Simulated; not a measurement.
# Cd2Pr2Ag4Te3Bi2, r2SCAN: a self-consistent calculation at fixed positions

Program: an electronic-structure code (development build), plane waves with its own PAW datasets. The cell is a stack of two films. It was generated, and needn't be a real material.

## Input

Lengths are in Å, energies in eV and positions fractional. Keys for the starting density, mixing and convergence are left out.

```yaml
crystal:
  lattice:
    - [4.718605, 0.008366, 0.000137]
    - [2.366545, 4.089088, -0.001211]
    - [0.000546, -0.005868, 18.765126]
  atoms:
    - { symbol: Cd, position: [0.456126, 0.813609, 0.221135] }
    - { symbol: Cd, position: [0.815708, 0.125499, 0.463703] }
    - { symbol: Pr, position: [0.795857, 0.140138, 0.092622] }
    - { symbol: Pr, position: [0.166786, 0.437945, 0.340284] }
    - { symbol: Ag, position: [0.488642, 0.775403, 0.034712] }
    - { symbol: Ag, position: [0.81266, 0.137525, 0.280949] }
    - { symbol: Ag, position: [0.156995, 0.437883, 0.159625] }
    - { symbol: Ag, position: [0.482839, 0.780432, 0.397147] }
    - { symbol: Te, position: [0.668679, 0.969231, 0.746003] }
    - { symbol: Te, position: [0.346728, 0.620207, 0.928265] }
    - { symbol: Te, position: [0.988854, 0.304463, 0.573161] }
    - { symbol: Bi, position: [0.988656, 0.290426, 0.84626] }
    - { symbol: Bi, position: [0.344211, 0.618365, 0.651108] }
kpoints:
  mp_grid: { grid: [5, 5, 1], shift: [0.0, 0.5, 0.5] }
magnetization:
  spin_polarized: false
scf:
  occupations: { method: cold, width: 0.0144 }
hamiltonian:
  pseudopotentials: { kind: paw }
  xc: r2scan
basis:
  ecutwfc: 500
```

## Result

- Free energy: -106652.2979 eV per cell, -8204.0229 eV per atom (its zero depends on the PAW datasets)
- Energy extrapolated to zero smearing: -106652.2974 eV per cell
- Valence electrons: 220
- k-points at the start of the run: 13
- Spin: not polarised

Electrons near each atom are the smooth valence density's integral over a sphere (radii in Å: Cd 1.40, Pr 1.40, Ag 1.40, Te 1.40, Bi 1.40). The spheres may overlap, only waves up to 11 Å⁻¹ are summed, and the values aren't ionic charges.

| Atom | Electrons |
|---|---|
| Cd 1 | 18.77 |
| Cd 2 | 18.82 |
| Pr 3 | 10.43 |
| Pr 4 | 10.47 |
| Ag 5 | 18.37 |
| Ag 6 | 18.17 |
| Ag 7 | 18.15 |
| Ag 8 | 18.16 |
| Te 9 | 14.05 |
| Te 10 | 14.25 |
| Te 11 | 14.19 |
| Bi 12 | 12.68 |
| Bi 13 | 12.70 |

Long-wave Fourier components of the smooth valence density, as its integral over the cell times exp(-iG·r), in electrons:

| h k l | d, Å | Re | Im |
|---|---|---|---|
| 0 0 1 | 18.765 | -2.64 | -37.6 |
| 0 0 2 | 9.383 | -10.1 | 0.62 |
| 0 0 3 | 6.255 | -1.44 | -1.90 |
| 0 0 4 | 4.691 | -2.20 | 9.17 |
| 1 1 0 | 4.092 | 21.9 | -26.7 |
| 0 1 0 | 4.085 | 5.15 | 3.12 |
| 1 0 0 | 4.080 | -15.0 | 3.22 |
| 1 1 -1 | 3.999 | -1.14 | -2.29 |
| 1 1 1 | 3.998 | -16.5 | -2.56 |
| 0 1 -1 | 3.992 | -16.3 | 26.7 |
| 0 1 1 | 3.991 | -8.88 | 11.7 |
| 1 0 1 | 3.987 | -16.4 | -9.51 |
| 1 0 -1 | 3.986 | -14.8 | -27.4 |
| 0 0 5 | 3.753 | 9.43 | -14.9 |

This state isn't known to be the ground state.
